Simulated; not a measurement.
# DyO6ReBa2, PBE: a self-consistent calculation at fixed positions

Program: an electronic-structure code (development build), plane waves with its own PAW datasets. The cell matches entry 1534224 of the Crystallography Open Database, at 1.005 times its volume per atom.

## Input

Lengths are in Å, energies in eV and positions fractional. Keys for the starting density, mixing and convergence are left out.

```yaml
crystal:
  lattice:
    - [0.0, 4.202089, 4.202089]
    - [4.202089, 0.0, 4.202089]
    - [4.202089, 4.202089, 0.0]
  atoms:
    - { symbol: Dy, position: [0.5, 0.5, 0.5] }
    - { symbol: O, position: [0.75, 0.25, 0.25] }
    - { symbol: O, position: [0.25, 0.75, 0.25] }
    - { symbol: O, position: [0.25, 0.75, 0.75] }
    - { symbol: O, position: [0.75, 0.25, 0.75] }
    - { symbol: O, position: [0.25, 0.25, 0.75] }
    - { symbol: O, position: [0.75, 0.75, 0.25] }
    - { symbol: Re, position: [0.0, 0.0, 0.0] }
    - { symbol: Ba, position: [0.25, 0.25, 0.25] }
    - { symbol: Ba, position: [0.75, 0.75, 0.75] }
kpoints:
  mp_grid: { grid: [4, 4, 4], shift: [0.0, 0.0, 0.0] }
magnetization:
  spin_polarized: false
scf:
  occupations: { method: fermi_dirac }
  lower_state_search: "off"
hamiltonian:
  pseudopotentials: { kind: paw }
  xc: pbe
basis:
  ecutwfc: 420
```

## Result

- Free energy: -36782.9000 eV per cell, -3678.2900 eV per atom (its zero depends on the PAW datasets)
- Energy extrapolated to zero smearing: -36782.5506 eV per cell
- Valence electrons: 91
- k-points at the start of the run: 8
- Spin: not polarised

Electrons near each atom are the smooth valence density's integral over a sphere (radii in Å: Dy 1.40, O 0.95, Re 1.40, Ba 1.40). The spheres may overlap, only waves up to 11 Å⁻¹ are summed, and the values aren't ionic charges.

| Atom | Electrons |
|---|---|
| Dy 1 | 18.63 |
| O 2 | 5.66 |
| O 3 | 5.66 |
| O 4 | 5.66 |
| O 5 | 5.66 |
| O 6 | 5.66 |
| O 7 | 5.66 |
| Re 8 | 13.59 |
| Ba 9 | 7.37 |
| Ba 10 | 7.37 |

Long-wave Fourier components of the smooth valence density, as its integral over the cell times exp(-iG·r), in electrons:

| h k l | d, Å | Re | Im |
|---|---|---|---|
| 0 0 1 | 4.852 | -4.84 | 0.00 |
| 0 1 0 | 4.852 | -4.84 | 0.00 |
| 1 0 0 | 4.852 | -4.84 | 0.00 |
| 1 1 1 | 4.852 | -4.84 | 0.00 |
| 0 1 1 | 4.202 | 25.4 | 0.00 |
| 1 0 1 | 4.202 | 25.4 | 0.00 |
| 1 1 0 | 4.202 | 25.4 | 0.00 |
| 0 1 -1 | 2.971 | 18.3 | 0.00 |
| 1 0 -1 | 2.971 | 18.3 | 0.00 |
| 1 1 2 | 2.971 | 18.3 | 0.00 |
| 1 2 1 | 2.971 | 18.3 | 0.00 |
| 1 -1 0 | 2.971 | 18.3 | 0.00 |
| 2 1 1 | 2.971 | 18.3 | 0.00 |
| 0 1 2 | 2.534 | -4.44 | 0.00 |

This state isn't known to be the ground state.
